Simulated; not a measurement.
# Ga2Tb2, a composed functional: a self-consistent calculation at fixed positions

Program: an electronic-structure code (development build), plane waves with its own PAW datasets. The cell is a known structure type with other elements put in, at an estimated volume. It was generated, and needn't be a real material.

## Input

Lengths are in Å, energies in eV and positions fractional. Keys for the starting density, mixing and convergence are left out.

```yaml
crystal:
  lattice:
    - [0.0, 3.61272306, 3.61272306]
    - [3.61272306, 0.0, 3.61272306]
    - [3.61272306, 3.61272306, 0.0]
  atoms:
    - { symbol: Ga, position: [0.0, 0.0, 0.0] }
    - { symbol: Ga, position: [0.25, 0.25, 0.25] }
    - { symbol: Tb, position: [0.5, 0.5, 0.5] }
    - { symbol: Tb, position: [0.75, 0.75, 0.75] }
kpoints:
  mp_grid: { grid: [4, 4, 4], shift: [0.0, 0.0, 0.0] }
magnetization:
  spin_polarized: false
scf:
  occupations: { method: cold, width: 0.1549 }
  lower_state_search: "off"
hamiltonian:
  pseudopotentials: { kind: paw }
  xc: { exchange: { b88: 0.59, rpw86: 0.41 }, correlation: pbe }
basis:
  ecutwfc: 420
```

## Result

- Free energy: -27568.4055 eV per cell, -6892.1014 eV per atom (its zero depends on the PAW datasets)
- Energy extrapolated to zero smearing: -27568.3846 eV per cell
- Valence electrons: 64
- k-points at the start of the run: 8
- Spin: not polarised

Electrons near each atom are the smooth valence density's integral over a sphere (radii in Å: Ga 1.40, Tb 1.40). The spheres may overlap, only waves up to 11 Å⁻¹ are summed, and the values aren't ionic charges.

| Atom | Electrons |
|---|---|
| Ga 1 | 11.94 |
| Ga 2 | 11.94 |
| Tb 3 | 17.06 |
| Tb 4 | 17.06 |

Long-wave Fourier components of the smooth valence density, as its integral over the cell times exp(-iG·r), in electrons:

| h k l | d, Å | Re | Im |
|---|---|---|---|
| 0 0 1 | 4.172 | -3.70 | 3.70 |
| 0 1 0 | 4.172 | -3.70 | 3.70 |
| 1 0 0 | 4.172 | -3.70 | 3.70 |
| 1 1 1 | 4.172 | -3.70 | -3.70 |
| 0 1 -1 | 2.555 | 36.8 | 0.00 |
| 1 0 -1 | 2.555 | 36.8 | 0.00 |
| 1 1 2 | 2.555 | 36.8 | 0.00 |
| 1 2 1 | 2.555 | 36.8 | 0.00 |
| 1 -1 0 | 2.555 | 36.8 | 0.00 |
| 2 1 1 | 2.555 | 36.8 | 0.00 |
| 0 1 2 | 2.179 | -1.29 | -1.29 |
| 0 2 1 | 2.179 | -1.29 | -1.29 |
| 1 0 2 | 2.179 | -1.29 | -1.29 |
| 1 1 -1 | 2.179 | -1.29 | 1.29 |

A later search on this cell and these settings reached a state 30 meV per atom lower, so the state above isn't the ground state.
